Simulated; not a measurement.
# Ru4N2, r2SCAN0: a self-consistent calculation at fixed positions

Program: an electronic-structure code (development build), plane waves with its own PAW datasets. The cell is a known structure type with other elements put in, then strained and with its atoms displaced. It was generated, and needn't be a real material.

## Input

Lengths are in Å, energies in eV and positions fractional. Keys for the starting density, mixing and convergence are left out.

```yaml
crystal:
  lattice:
    - [2.987473, -0.030795, 0.030562]
    - [-0.049703, 4.823571, 0.105958]
    - [0.046528, 0.099946, 4.68359]
  atoms:
    - { symbol: Ru, position: [0.071244, 0.332425, 0.28903] }
    - { symbol: Ru, position: [0.498457, 0.160742, 0.752774] }
    - { symbol: Ru, position: [0.945693, 0.669132, 0.73909] }
    - { symbol: Ru, position: [0.562235, 0.806508, 0.228789] }
    - { symbol: "N", position: [0.991605, 0.062453, 0.995414] }
    - { symbol: "N", position: [0.48695, 0.549435, 0.543545] }
kpoints:
  mp_grid: { grid: [4, 2, 2], shift: [0, 0, 0] }
magnetization:
  spin_polarized: false
scf:
  occupations: { method: fermi_dirac }
hamiltonian:
  pseudopotentials: { kind: paw }
  xc: r2scan0
basis:
  ecutwfc: 500
```

## Result

The hybrid ran on the mesh above. Its free energy and density were then corrected to a 6×4×4 mesh, by adding the change that an r2SCAN run showed between the two meshes.

- Free energy: -24320.9296 eV per cell, -4053.4883 eV per atom (its zero depends on the PAW datasets)
- Valence electrons: 74
- k-points at the start of the run: 12
- Spin: not polarised

Electrons near each atom are the smooth valence density's integral over a sphere (radii in Å: Ru 1.40, N 1.02). The spheres may overlap, only waves up to 11 Å⁻¹ are summed, and the values aren't ionic charges.

| Atom | Electrons |
|---|---|
| Ru 1 | 15.54 |
| Ru 2 | 15.83 |
| Ru 3 | 15.99 |
| Ru 4 | 15.63 |
| N 5 | 5.22 |
| N 6 | 5.47 |

Long-wave Fourier components of the smooth valence density, as its integral over the cell times exp(-iG·r), in electrons:

| h k l | d, Å | Re | Im |
|---|---|---|---|
| 0 1 0 | 4.819 | -1.43 | 0.91 |
| 0 0 1 | 4.679 | -1.90 | 1.67 |
| 0 1 1 | 3.433 | 9.11 | 1.50 |
| 0 1 -1 | 3.286 | 8.04 | -0.81 |
| 1 0 0 | 2.986 | -0.76 | 2.58 |
| 1 -1 0 | 2.563 | -0.66 | 3.58 |
| 1 0 1 | 2.542 | -0.91 | 0.64 |
| 1 1 0 | 2.515 | -17.1 | 0.06 |
| 1 0 -1 | 2.494 | 4.89 | 2.26 |
| 0 2 0 | 2.410 | -12.9 | -5.33 |
| 0 0 2 | 2.340 | -23.2 | -0.46 |
| 1 1 1 | 2.253 | -18.0 | 1.76 |
| 1 -1 -1 | 2.253 | -25.9 | 3.66 |
| 1 -1 1 | 2.243 | 26.1 | -4.13 |

This state isn't known to be the ground state.
